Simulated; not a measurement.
# URh3, PBE +U: a self-consistent calculation at fixed positions

Program: an electronic-structure code (development build), plane waves with its own PAW datasets. The cell matches entry 1539432 of the Crystallography Open Database, at 1.001 times its volume per atom.

## Input

Lengths are in Å, energies in eV and positions fractional. Keys for the starting density, mixing and convergence are left out.

```yaml
crystal:
  lattice:
    - [3.98073579, 0.0, 0.0]
    - [0.0, 3.98073579, 0.0]
    - [0.0, 0.0, 3.98073579]
  atoms:
    - { symbol: U, position: [0.0, 0.0, 0.0] }
    - { symbol: Rh, position: [0.0, 0.5, 0.5] }
    - { symbol: Rh, position: [0.5, 0.0, 0.5] }
    - { symbol: Rh, position: [0.5, 0.5, 0.0] }
kpoints:
  mp_grid: { grid: [5, 5, 5], shift: [0.5, 0.5, 0.5] }
magnetization:
  spin_polarized: true
scf:
  occupations: { method: fermi_dirac }
hamiltonian:
  pseudopotentials: { kind: paw }
  xc: pbe
  hubbard:
    projectors: all-electron-ortho-atomic
    sites:
      - { species: Rh, l: d, u_eff: 3.55 }
      - { species: U, l: f, u_eff: 5.13 }
basis:
  ecutwfc: 420
```

## Result

- Free energy: -33291.0019 eV per cell, -8322.7505 eV per atom (its zero depends on the PAW datasets)
- Energy extrapolated to zero smearing: -33290.9628 eV per cell
- Valence electrons: 65
- k-points at the start of the run: 63 (the crystal's symmetry wasn't imposed)
- Spin: collinear
- Total spin moment of the cell: about 1.4 μB

Electrons near each atom are the smooth valence density's integral over a sphere (radii in Å: U 1.40, Rh 1.40). The spheres may overlap, only waves up to 11 Å⁻¹ are summed, and the values aren't ionic charges. The spin moments are the program's own, from other spheres that don't overlap.

| Atom | Electrons | Spin moment, μB |
|---|---|---|
| U 1 | 11.10 | 1.91 |
| Rh 2 | 16.57 | -0.25 |
| Rh 3 | 16.57 | -0.24 |
| Rh 4 | 16.57 | -0.24 |

Long-wave Fourier components of the smooth valence density, as the integral over the cell of the density times exp(-iG·r), in electrons:

| h k l | d, Å | Re | Im |
|---|---|---|---|
| 0 0 1 | 3.981 | -5.08 | 0.00 |
| 0 1 0 | 3.981 | -5.08 | 0.00 |
| 1 0 0 | 3.981 | -5.08 | 0.00 |
| 0 1 1 | 2.815 | -5.35 | 0.00 |
| 0 1 -1 | 2.815 | -5.35 | 0.00 |
| 1 0 1 | 2.815 | -5.35 | 0.00 |
| 1 0 -1 | 2.815 | -5.35 | 0.00 |
| 1 1 0 | 2.815 | -5.35 | 0.00 |
| 1 -1 0 | 2.815 | -5.35 | 0.00 |
| 1 1 1 | 2.298 | 27.4 | 0.00 |
| 1 1 -1 | 2.298 | 27.4 | 0.00 |
| 1 -1 1 | 2.298 | 27.4 | 0.00 |
| 1 -1 -1 | 2.298 | 27.4 | 0.00 |
| 0 0 2 | 1.990 | 21.9 | 0.00 |

This state isn't known to be the ground state. An open f shell has many self-consistent states, and a run often ends in a higher one.
